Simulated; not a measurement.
# TiNaS2, r2SCAN: a self-consistent calculation at fixed positions

Program: an electronic-structure code (development build), plane waves with its own PAW datasets. The cell is disordered. It was generated, and needn't be a real material.

## Input

Lengths are in Å, energies in eV and positions fractional. Keys for the starting density, mixing and convergence are left out.

```yaml
crystal:
  lattice:
    - [4.48132, -0.84926, -0.078155]
    - [-0.122417, 4.666818, 0.716123]
    - [0.487786, 0.391661, 3.791267]
  atoms:
    - { symbol: Ti, position: [0.354059, 0.371911, 0.063074] }
    - { symbol: Na, position: [0.822934, 0.105466, 0.7517] }
    - { symbol: S, position: [0.96884, 0.701541, 0.426417] }
    - { symbol: S, position: [0.486669, 0.785218, 0.397763] }
kpoints:
  mp_grid: { grid: [4, 4, 5], shift: [0.0, 0.5, 0.5] }
magnetization:
  spin_polarized: false
scf:
  occupations: { method: gaussian, width: 0.0443 }
  lower_state_search: "off"
hamiltonian:
  pseudopotentials: { kind: paw }
  xc: r2scan
basis:
  ecutwfc: 500
```

## Result

- Free energy: -5804.3494 eV per cell, -1451.0873 eV per atom (its zero depends on the PAW datasets)
- Energy extrapolated to zero smearing: -5804.3459 eV per cell
- Valence electrons: 33
- k-points at the start of the run: 40
- Spin: not polarised

Electrons near each atom are the smooth valence density's integral over a sphere (radii in Å: Ti 1.40, Na 1.40, S 1.32). The spheres may overlap, only waves up to 11 Å⁻¹ are summed, and the values aren't ionic charges.

| Atom | Electrons |
|---|---|
| Ti 1 | 10.48 |
| Na 2 | 8.48 |
| S 3 | 5.38 |
| S 4 | 5.48 |

Long-wave Fourier components of the smooth valence density, as the integral over the cell of the density times exp(-iG·r), in electrons:

| h k l | d, Å | Re | Im |
|---|---|---|---|
| 0 1 0 | 4.440 | -0.73 | -3.26 |
| 1 0 0 | 4.408 | -2.26 | -0.01 |
| 0 0 1 | 3.682 | 1.80 | 0.36 |
| 1 -1 0 | 3.594 | 5.34 | 7.73 |
| 0 1 1 | 3.313 | 0.54 | -2.50 |
| 1 0 1 | 3.059 | -12.4 | -0.43 |
| 1 1 0 | 2.807 | 3.36 | 9.39 |
| 1 -1 -1 | 2.710 | 12.4 | 4.41 |
| 1 0 -1 | 2.639 | 3.77 | -9.58 |
| 1 1 1 | 2.591 | -0.43 | 12.3 |
| 0 1 -1 | 2.517 | -7.58 | -13.5 |
| 1 -1 1 | 2.453 | 0.69 | -2.25 |
| 0 2 0 | 2.220 | -0.81 | -0.15 |
| 1 -2 0 | 2.210 | -8.68 | 8.28 |

This state isn't known to be the ground state.
